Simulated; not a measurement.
# Ni8Pr4, PBE: a self-consistent calculation at fixed positions

Program: an electronic-structure code (development build), plane waves with its own PAW datasets. The cell matches entry 1521762 of the Crystallography Open Database, at 1.036 times its volume per atom.

## Input

Lengths are in Å, energies in eV and positions fractional. Keys for the starting density, mixing and convergence are left out.

```yaml
crystal:
  lattice:
    - [3.67813536, 3.67813536, 7.35627072]
    - [-3.67813536, 3.67813536, 0.0]
    - [3.67813536, 3.67813536, 0.0]
  atoms:
    - { symbol: Ni, position: [0.125, 0.5, 0.625], spin: 2.0 }
    - { symbol: Ni, position: [0.625, 0.0, 0.625], spin: 2.0 }
    - { symbol: Ni, position: [0.375, 0.75, 0.625], spin: 2.0 }
    - { symbol: Ni, position: [0.875, 0.25, 0.625], spin: 2.0 }
    - { symbol: Ni, position: [0.125, 0.5, 0.125], spin: 2.0 }
    - { symbol: Ni, position: [0.625, 0.0, 0.125], spin: 2.0 }
    - { symbol: Ni, position: [0.375, 0.25, 0.625], spin: 2.0 }
    - { symbol: Ni, position: [0.875, 0.75, 0.625], spin: 2.0 }
    - { symbol: Pr, position: [0.0, 0.0, 0.0], spin: 2.0 }
    - { symbol: Pr, position: [0.5, 0.5, 0.0], spin: 2.0 }
    - { symbol: Pr, position: [0.25, 0.0, 0.25], spin: 2.0 }
    - { symbol: Pr, position: [0.75, 0.5, 0.25], spin: 2.0 }
kpoints:
  mp_grid: { grid: [3, 4, 4], shift: [0.0, 0.5, 0.5] }
magnetization:
  spin_polarized: true
scf:
  occupations: { method: fermi_dirac }
hamiltonian:
  pseudopotentials: { kind: paw }
  xc: pbe
basis:
  ecutwfc: 420
```

## Result

- Free energy: -74460.5316 eV per cell, -6205.0443 eV per atom (its zero depends on the PAW datasets)
- Energy extrapolated to zero smearing: -74460.0722 eV per cell
- Valence electrons: 196
- k-points at the start of the run: 24 (the crystal's symmetry wasn't imposed)
- Spin: collinear
- Total spin moment of the cell: about 8.2 μB

Electrons near each atom are the smooth valence density's integral over a sphere (radii in Å: Ni 1.38, Pr 1.40). The spheres may overlap, only waves up to 11 Å⁻¹ are summed, and the values aren't ionic charges. The spin moments are the program's own, from other spheres that don't overlap.

| Atom | Electrons | Spin moment, μB |
|---|---|---|
| Ni 1 | 17.62 | -0.12 |
| Ni 2 | 17.62 | -0.12 |
| Ni 3 | 17.62 | -0.12 |
| Ni 4 | 17.62 | -0.12 |
| Ni 5 | 17.62 | -0.12 |
| Ni 6 | 17.62 | -0.12 |
| Ni 7 | 17.62 | -0.12 |
| Ni 8 | 17.62 | -0.12 |
| Pr 9 | 10.64 | 2.06 |
| Pr 10 | 10.64 | 2.06 |
| Pr 11 | 10.64 | 2.06 |
| Pr 12 | 10.64 | 2.06 |

Long-wave Fourier components of the smooth valence density, as its integral over the cell times exp(-iG·r), in electrons:

| h k l | d, Å | Re | Im |
|---|---|---|---|
| 0 0 1 | 4.247 | -27.4 | 27.4 |
| 1 1 0 | 4.247 | -27.4 | 27.4 |
| 1 -1 0 | 4.247 | -27.4 | 27.4 |
| 2 0 1 | 4.247 | -27.4 | -27.4 |
| 0 2 0 | 2.601 | 17.7 | 0.00 |
| 1 1 -1 | 2.601 | 17.7 | 0.00 |
| 1 -1 -1 | 2.601 | 17.7 | 0.00 |
| 2 0 2 | 2.601 | 17.7 | 0.00 |
| 3 1 1 | 2.601 | 17.7 | 0.00 |
| 3 -1 1 | 2.601 | 17.7 | 0.00 |
| 0 2 1 | 2.218 | 38.5 | -38.5 |
| 0 2 -1 | 2.218 | 38.5 | 38.5 |
| 1 1 2 | 2.218 | 38.5 | 38.5 |
| 1 -1 2 | 2.218 | 38.5 | 38.5 |

This state isn't known to be the ground state. An open f shell has many self-consistent states, and a run often ends in a higher one.
